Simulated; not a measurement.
# Ag6Se4Cs2, a composed functional: a self-consistent calculation at fixed positions

Program: an electronic-structure code (development build), plane waves with its own PAW datasets. The cell is a known structure type with other elements put in, at an estimated volume. It was generated, and needn't be a real material.

## Input

Lengths are in Å, energies in eV and positions fractional. Keys for the starting density, mixing and convergence are left out.

```yaml
crystal:
  lattice:
    - [0.0, 4.434743, 0.0]
    - [8.379421, -2.217372, 0.0]
    - [3.61255, 0.0, -8.144501]
  atoms:
    - { symbol: Ag, position: [0.0568, 0.1136, 0.601] }
    - { symbol: Ag, position: [0.9432, 0.8864, 0.399] }
    - { symbol: Se, position: [0.5192, 0.0384, 0.7801] }
    - { symbol: Se, position: [0.4808, 0.9616, 0.2199] }
    - { symbol: Ag, position: [0.5922, 0.1844, 0.3559] }
    - { symbol: Ag, position: [0.4078, 0.8156, 0.6441] }
    - { symbol: Ag, position: [0.6891, 0.3782, 0.5587] }
    - { symbol: Ag, position: [0.3109, 0.6218, 0.4413] }
    - { symbol: Se, position: [0.1993, 0.3986, 0.3029] }
    - { symbol: Se, position: [0.8007, 0.6014, 0.6971] }
    - { symbol: Cs, position: [0.1358, 0.2716, 0.9531] }
    - { symbol: Cs, position: [0.8642, 0.7284, 0.0469] }
kpoints:
  mp_grid: { grid: [4, 3, 3], shift: [0.0, 0.5, 0.5] }
magnetization:
  spin_polarized: false
scf:
  occupations: { method: fermi_dirac }
  lower_state_search: "off"
hamiltonian:
  pseudopotentials: { kind: paw }
  xc: { exchange: b88, correlation: pbe }
basis:
  ecutwfc: 420
```

## Result

- Free energy: -78966.8735 eV per cell, -6580.5728 eV per atom (its zero depends on the PAW datasets)
- Energy extrapolated to zero smearing: -78966.8687 eV per cell
- Valence electrons: 196
- k-points at the start of the run: 19
- Spin: not polarised

Electrons near each atom are the smooth valence density's integral over a sphere (radii in Å: Ag 1.40, Se 1.40, Cs 1.40). The spheres may overlap, only waves up to 11 Å⁻¹ are summed, and the values aren't ionic charges.

| Atom | Electrons |
|---|---|
| Ag 1 | 18.05 |
| Ag 2 | 18.05 |
| Se 3 | 15.04 |
| Se 4 | 15.04 |
| Ag 5 | 18.02 |
| Ag 6 | 18.02 |
| Ag 7 | 18.03 |
| Ag 8 | 18.03 |
| Se 9 | 14.98 |
| Se 10 | 14.98 |
| Cs 11 | 6.71 |
| Cs 12 | 6.71 |

Long-wave Fourier components of the smooth valence density, as its integral over the cell times exp(-iG·r), in electrons:

| h k l | d, Å | Re | Im |
|---|---|---|---|
| 0 0 1 | 8.145 | -73.8 | 0.00 |
| 0 1 0 | 7.660 | 18.5 | 0.00 |
| 0 1 1 | 7.232 | -3.55 | 0.00 |
| 0 1 -1 | 4.708 | 13.1 | 0.00 |
| 0 1 2 | 4.413 | -9.29 | 0.00 |
| 1 0 0 | 4.260 | -19.5 | 0.00 |
| 1 -1 0 | 4.260 | -19.5 | 0.00 |
| 0 2 1 | 4.179 | 24.6 | 0.00 |
| 0 0 2 | 4.072 | -12.2 | 0.00 |
| 1 0 1 | 3.963 | -13.0 | 0.00 |
| 1 -1 -1 | 3.963 | -13.0 | 0.00 |
| 0 2 0 | 3.830 | 6.44 | 0.00 |
| 0 2 2 | 3.616 | -24.4 | 0.00 |
| 1 0 -1 | 3.611 | 15.5 | 0.00 |

This state isn't known to be the ground state.
